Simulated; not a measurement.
# S6Tl6B2, r2SCAN: a self-consistent calculation at fixed positions

Program: an electronic-structure code (development build), plane waves with its own PAW datasets. The cell is a slab in vacuum. It was generated, and needn't be a real material.

## Input

Lengths are in Å, energies in eV and positions fractional. Keys for the starting density, mixing and convergence are left out.

```yaml
crystal:
  lattice:
    - [6.777357, 0.0, 0.0]
    - [0.398213, -9.874546, 0.0]
    - [0.0, 0.0, 20.54672621]
  atoms:
    - { symbol: S, position: [0.356746, 0.249003, 0.54783906] }
    - { symbol: S, position: [0.524881, 0.750353, 0.45076701] }
    - { symbol: Tl, position: [0.236796, 0.551911, 0.55829685] }
    - { symbol: Tl, position: [0.639515, 0.055828, 0.43926544] }
    - { symbol: Tl, position: [0.641181, 0.450097, 0.43924277] }
    - { symbol: Tl, position: [0.239068, 0.945557, 0.56006761] }
    - { symbol: B, position: [0.215322, 0.250847, 0.47372613] }
    - { symbol: B, position: [0.676237, 0.752612, 0.53080913] }
    - { symbol: S, position: [0.136594, 0.086577, 0.43261661] }
    - { symbol: S, position: [0.740251, 0.587958, 0.56723133] }
    - { symbol: S, position: [0.738298, 0.914793, 0.56910146] }
    - { symbol: S, position: [0.141408, 0.419715, 0.43260327] }
    - { symbol: Tl, position: [0.874183, 0.244306, 0.58630879] }
    - { symbol: Tl, position: [0.013097, 0.748518, 0.41369121] }
kpoints:
  mp_grid: { grid: [3, 2, 1], shift: [0.0, 0.5, 0.0] }
magnetization:
  spin_polarized: false
scf:
  occupations: { method: methfessel_paxton, width: 0.1066 }
  lower_state_search: "off"
hamiltonian:
  pseudopotentials: { kind: paw }
  xc: r2scan
efield:
  axis: 3
  dipole_correction: true
  amplitude: 0.241
basis:
  ecutwfc: 500
```

## Result

- Free energy: -74504.3615 eV per cell, -5321.7401 eV per atom (its zero depends on the PAW datasets)
- Energy extrapolated to zero smearing: -74504.3615 eV per cell
- Valence electrons: 120
- k-points at the start of the run: 3
- Spin: not polarised

Electrons near each atom are the smooth valence density's integral over a sphere (radii in Å: S 1.32, Tl 1.40, B 1.15). The spheres may overlap, only waves up to 11 Å⁻¹ are summed, and the values aren't ionic charges.

| Atom | Electrons |
|---|---|
| S 1 | 5.45 |
| S 2 | 5.33 |
| Tl 3 | 11.15 |
| Tl 4 | 11.14 |
| Tl 5 | 11.15 |
| Tl 6 | 11.14 |
| B 7 | 3.05 |
| B 8 | 3.07 |
| S 9 | 5.32 |
| S 10 | 5.41 |
| S 11 | 5.38 |
| S 12 | 5.34 |
| Tl 13 | 11.08 |
| Tl 14 | 11.08 |

Long-wave Fourier components of the smooth valence density, as its integral over the cell times exp(-iG·r), in electrons:

| h k l | d, Å | Re | Im |
|---|---|---|---|
| 0 0 1 | 20.547 | -108 | -0.27 |
| 0 0 2 | 10.273 | 76.2 | 0.38 |
| 0 1 0 | 9.874 | 0.11 | 0.28 |
| 0 1 1 | 8.900 | 3.86 | 0.32 |
| 0 1 -1 | 8.900 | -3.90 | -0.78 |
| 0 1 2 | 7.119 | -5.86 | -0.78 |
| 0 1 -2 | 7.119 | 5.42 | 1.00 |
| 0 0 3 | 6.849 | -34.5 | -0.26 |
| 1 0 0 | 6.772 | 3.31 | 0.84 |
| 1 0 1 | 6.431 | 1.47 | 1.38 |
| 1 0 -1 | 6.431 | -4.27 | -1.47 |
| 1 1 0 | 5.693 | 2.67 | 1.49 |
| 1 0 2 | 5.654 | -9.57 | -4.89 |
| 1 0 -2 | 5.654 | 2.87 | 1.00 |

This state isn't known to be the ground state.
